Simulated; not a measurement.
# H4Hf2, a composed functional: a self-consistent calculation at fixed positions

Program: an electronic-structure code (development build), plane waves with its own PAW datasets. The cell is a known structure type with other elements put in, then strained and with its atoms displaced. It was generated, and needn't be a real material.

## Input

Lengths are in Å, energies in eV and positions fractional. Keys for the starting density, mixing and convergence are left out.

```yaml
crystal:
  lattice:
    - [-0.004368, 3.220704, 3.195281]
    - [3.200096, 0.002789, 3.188124]
    - [3.194038, 3.207488, 0.008847]
  atoms:
    - { symbol: H, position: [0.648773, 0.648229, 0.61159] }
    - { symbol: H, position: [0.095334, 0.665008, 0.584177] }
    - { symbol: H, position: [0.59357, 0.666957, 0.134325] }
    - { symbol: H, position: [0.563243, 0.114949, 0.696185] }
    - { symbol: Hf, position: [0.028631, 0.034994, 0.038656] }
    - { symbol: Hf, position: [0.238944, 0.33588, 0.166797] }
kpoints:
  mp_grid: { grid: [5, 5, 5], shift: [0.0, 0.0, 0.0] }
magnetization:
  spin_polarized: false
scf:
  occupations: { method: fermi_dirac }
  lower_state_search: "off"
hamiltonian:
  pseudopotentials: { kind: paw }
  xc: { exchange: r2scan, correlation: pbe }
basis:
  ecutwfc: 500
```

## Result

- Free energy: -31520.0470 eV per cell, -5253.3412 eV per atom (its zero depends on the PAW datasets)
- Energy extrapolated to zero smearing: -31520.0021 eV per cell
- Valence electrons: 56
- k-points at the start of the run: 63
- Spin: not polarised

Electrons near each atom are the smooth valence density's integral over a sphere (radii in Å: H 0.66, Hf 1.40). The spheres may overlap, only waves up to 11 Å⁻¹ are summed, and the values aren't ionic charges.

| Atom | Electrons |
|---|---|
| H 1 | 0.54 |
| H 2 | 0.56 |
| H 3 | 0.54 |
| H 4 | 0.58 |
| Hf 5 | 24.26 |
| Hf 6 | 24.21 |

Long-wave Fourier components of the smooth valence density, as its integral over the cell times exp(-iG·r), in electrons:

| h k l | d, Å | Re | Im |
|---|---|---|---|
| 1 0 0 | 3.704 | 19.5 | -22.2 |
| 1 1 1 | 3.697 | 13.5 | 6.46 |
| 0 1 0 | 3.693 | 8.34 | -19.5 |
| 0 0 1 | 3.684 | 27.9 | -20.6 |
| 1 0 1 | 3.213 | 1.02 | -17.8 |
| 0 1 1 | 3.199 | -1.40 | -7.89 |
| 1 1 0 | 3.187 | 0.05 | 1.12 |
| 1 -1 0 | 2.271 | 25.4 | 8.24 |
| 2 1 1 | 2.268 | 23.1 | -8.22 |
| 1 1 2 | 2.263 | 20.4 | -3.06 |
| 1 2 1 | 2.259 | 20.9 | -16.8 |
| 1 0 -1 | 2.257 | 26.4 | -5.00 |
| 0 1 -1 | 2.257 | 20.7 | -12.4 |
| 2 0 1 | 1.940 | 2.77 | 3.19 |

This state isn't known to be the ground state.
